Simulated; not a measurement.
# Ta5As4, a composed functional: a self-consistent calculation at fixed positions

Program: an electronic-structure code (development build), plane waves with its own PAW datasets. The cell is strained, with displaced atoms. It was generated, and needn't be a real material.

## Input

Lengths are in Å, energies in eV and positions fractional. Keys for the starting density, mixing and convergence are left out.

```yaml
crystal:
  lattice:
    - [-0.028869, 0.052461, 3.468114]
    - [5.148881, -5.086174, 1.617888]
    - [5.019406, 4.92783, -1.700359]
  atoms:
    - { symbol: Ta, position: [0.971029, 0.024561, 0.034282] }
    - { symbol: As, position: [0.28789, 0.774216, 0.349779] }
    - { symbol: As, position: [0.064404, 0.678435, 0.769661] }
    - { symbol: As, position: [0.738181, 0.208609, 0.672222] }
    - { symbol: As, position: [0.962111, 0.340135, 0.235107] }
    - { symbol: Ta, position: [0.377504, 0.936007, 0.686229] }
    - { symbol: Ta, position: [0.252009, 0.344904, 0.961243] }
    - { symbol: Ta, position: [0.625308, 0.066387, 0.32733] }
    - { symbol: Ta, position: [0.654445, 0.711894, 0.080931] }
kpoints:
  mp_grid: { grid: [5, 3, 3], shift: [0.5, 0.0, 0.5] }
magnetization:
  spin_polarized: false
scf:
  occupations: { method: methfessel_paxton, width: 0.0546 }
  lower_state_search: "off"
hamiltonian:
  pseudopotentials: { kind: paw }
  xc: { exchange: r2scan, correlation: pbe }
basis:
  ecutwfc: 500
```

## Result

- Free energy: -69170.7236 eV per cell, -7685.6360 eV per atom (its zero depends on the PAW datasets)
- Energy extrapolated to zero smearing: -69170.7236 eV per cell
- Valence electrons: 125
- k-points at the start of the run: 23
- Spin: not polarised

Electrons near each atom are the smooth valence density's integral over a sphere (radii in Å: Ta 1.40, As 1.40). The spheres may overlap, only waves up to 11 Å⁻¹ are summed, and the values aren't ionic charges.

| Atom | Electrons |
|---|---|
| Ta 1 | 11.41 |
| As 2 | 14.39 |
| As 3 | 14.27 |
| As 4 | 14.33 |
| As 5 | 14.44 |
| Ta 6 | 11.22 |
| Ta 7 | 11.14 |
| Ta 8 | 11.30 |
| Ta 9 | 11.17 |

Long-wave Fourier components of the smooth valence density, as its integral over the cell times exp(-iG·r), in electrons:

| h k l | d, Å | Re | Im |
|---|---|---|---|
| 0 1 0 | 7.263 | 15.3 | 0.82 |
| 0 0 1 | 7.042 | 10.6 | -3.84 |
| 0 1 1 | 5.082 | -11.4 | -1.19 |
| 0 1 -1 | 5.030 | -7.70 | -2.54 |
| 0 2 0 | 3.631 | -23.6 | 0.33 |
| 0 0 2 | 3.521 | -22.9 | -3.55 |
| 1 0 0 | 3.308 | 9.46 | -1.26 |
| 1 0 -1 | 3.297 | 8.75 | -1.08 |
| 1 1 0 | 3.265 | 7.01 | -1.02 |
| 1 1 -1 | 3.248 | 6.86 | -2.86 |
| 0 2 1 | 3.241 | 15.3 | 1.62 |
| 0 2 -1 | 3.214 | -8.50 | 3.07 |
| 0 1 2 | 3.181 | -8.09 | -4.43 |
| 0 1 -2 | 3.155 | 11.7 | 2.61 |

This state isn't known to be the ground state.
